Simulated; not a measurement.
# Pt2S8Lu4, r2SCAN: a self-consistent calculation at fixed positions

Program: an electronic-structure code (development build), plane waves with its own PAW datasets. The cell is a known structure type with other elements put in, at an estimated volume. It was generated, and needn't be a real material.

## Input

Lengths are in Å, energies in eV and positions fractional. Keys for the starting density, mixing and convergence are left out.

```yaml
crystal:
  lattice:
    - [0.0, 5.384272, 5.384272]
    - [5.384272, 0.0, 5.384272]
    - [5.384272, 5.384272, 0.0]
  atoms:
    - { symbol: Pt, position: [0.0, 0.0, 0.0] }
    - { symbol: Pt, position: [0.25, 0.25, 0.25] }
    - { symbol: S, position: [0.376, 0.376, 0.376] }
    - { symbol: S, position: [0.378, 0.874, 0.874] }
    - { symbol: S, position: [0.376, 0.376, 0.872] }
    - { symbol: S, position: [0.874, 0.378, 0.874] }
    - { symbol: S, position: [0.872, 0.376, 0.376] }
    - { symbol: S, position: [0.874, 0.874, 0.874] }
    - { symbol: S, position: [0.376, 0.872, 0.376] }
    - { symbol: S, position: [0.874, 0.874, 0.378] }
    - { symbol: Lu, position: [0.625, 0.625, 0.625] }
    - { symbol: Lu, position: [0.125, 0.625, 0.625] }
    - { symbol: Lu, position: [0.625, 0.625, 0.125] }
    - { symbol: Lu, position: [0.625, 0.125, 0.625] }
kpoints:
  mp_grid: { grid: [3, 3, 3], shift: [0.0, 0.0, 0.0] }
magnetization:
  spin_polarized: false
scf:
  occupations: { method: fermi_dirac, width: 0.0157 }
  lower_state_search: "off"
hamiltonian:
  pseudopotentials: { kind: paw }
  xc: r2scan
basis:
  ecutwfc: 500
```

## Result

- Free energy: -91315.3867 eV per cell, -6522.5276 eV per atom (its zero depends on the PAW datasets)
- Energy extrapolated to zero smearing: -91315.3789 eV per cell
- Valence electrons: 184
- k-points at the start of the run: 4
- Spin: not polarised

Electrons near each atom are the smooth valence density's integral over a sphere (radii in Å: Pt 1.40, S 1.32, Lu 1.40). The spheres may overlap, only waves up to 11 Å⁻¹ are summed, and the values aren't ionic charges.

| Atom | Electrons |
|---|---|
| Pt 1 | 17.04 |
| Pt 2 | 17.04 |
| S 3 | 5.50 |
| S 4 | 5.50 |
| S 5 | 5.50 |
| S 6 | 5.50 |
| S 7 | 5.50 |
| S 8 | 5.50 |
| S 9 | 5.50 |
| S 10 | 5.50 |
| Lu 11 | 22.89 |
| Lu 12 | 22.89 |
| Lu 13 | 22.89 |
| Lu 14 | 22.89 |

Long-wave Fourier components of the smooth valence density, as its integral over the cell times exp(-iG·r), in electrons:

| h k l | d, Å | Re | Im |
|---|---|---|---|
| 0 0 1 | 6.217 | -16.1 | 16.1 |
| 0 1 0 | 6.217 | -16.1 | 16.1 |
| 1 0 0 | 6.217 | -16.1 | 16.1 |
| 1 1 1 | 6.217 | -16.1 | -16.1 |
| 0 1 -1 | 3.807 | 25.8 | 0.00 |
| 1 0 -1 | 3.807 | 25.8 | 0.00 |
| 1 1 2 | 3.807 | 25.8 | 0.00 |
| 1 2 1 | 3.807 | 25.8 | 0.00 |
| 1 -1 0 | 3.807 | 25.8 | 0.00 |
| 2 1 1 | 3.807 | 25.8 | 0.00 |
| 0 2 1 | 3.247 | 36.8 | 36.8 |
| 1 1 -1 | 3.247 | 36.8 | -36.8 |
| 1 2 0 | 3.247 | 36.8 | 36.8 |
| 1 -1 1 | 3.247 | 36.8 | -36.8 |

This state isn't known to be the ground state.
